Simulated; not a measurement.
# B2In2, PBE: a self-consistent calculation at fixed positions

Program: an electronic-structure code (development build), plane waves with its own PAW datasets. The cell is a known structure type with other elements put in, then strained and with its atoms displaced. It was generated, and needn't be a real material.

## Input

Lengths are in Å, energies in eV and positions fractional. Keys for the starting density, mixing and convergence are left out.

```yaml
crystal:
  lattice:
    - [1.628789, 2.854206, -0.058227]
    - [-1.692825, 2.891177, -0.018169]
    - [-0.061942, -2.006834, 7.046719]
  atoms:
    - { symbol: B, position: [0.563514, 0.605562, 0.860372] }
    - { symbol: In, position: [0.960262, 0.040036, 0.988403] }
    - { symbol: B, position: [0.830383, 0.863572, 0.490197] }
    - { symbol: In, position: [0.181282, 0.078731, 0.327386] }
kpoints:
  mp_grid: { grid: [6, 6, 3], shift: [0.5, 0.0, 0.0] }
magnetization:
  spin_polarized: false
scf:
  occupations: { method: gaussian, width: 0.1595 }
  lower_state_search: "off"
hamiltonian:
  pseudopotentials: { kind: paw }
  xc: pbe
basis:
  ecutwfc: 420
```

## Result

- Free energy: -11498.3957 eV per cell, -2874.5989 eV per atom (its zero depends on the PAW datasets)
- Energy extrapolated to zero smearing: -11498.3779 eV per cell
- Valence electrons: 32
- k-points at the start of the run: 54
- Spin: not polarised

Electrons near each atom are the smooth valence density's integral over a sphere (radii in Å: B 1.15, In 1.40). The spheres may overlap, only waves up to 11 Å⁻¹ are summed, and the values aren't ionic charges.

| Atom | Electrons |
|---|---|
| B 1 | 2.75 |
| In 2 | 12.18 |
| B 3 | 2.54 |
| In 4 | 12.00 |

Long-wave Fourier components of the smooth valence density, as its integral over the cell times exp(-iG·r), in electrons:

| h k l | d, Å | Re | Im |
|---|---|---|---|
| 0 0 1 | 7.018 | 5.18 | -7.48 |
| 0 0 2 | 3.509 | 5.01 | 10.2 |
| 0 1 0 | 2.879 | 13.3 | -3.61 |
| 1 1 -1 | 2.855 | 13.7 | 0.15 |
| 1 0 0 | 2.808 | 9.31 | -3.24 |
| 0 1 -1 | 2.793 | 5.85 | 5.20 |
| 1 0 -1 | 2.772 | 10.2 | 6.96 |
| 1 1 0 | 2.752 | 6.67 | -7.00 |
| 0 1 1 | 2.550 | -0.47 | -5.71 |
| 1 1 -2 | 2.550 | 0.28 | 3.58 |
| 1 0 1 | 2.469 | -1.34 | 1.14 |
| 1 0 -2 | 2.397 | 0.93 | 3.02 |
| 0 1 -2 | 2.381 | 1.34 | -3.93 |
| 1 1 1 | 2.343 | 1.96 | 2.54 |

This state isn't known to be the ground state.
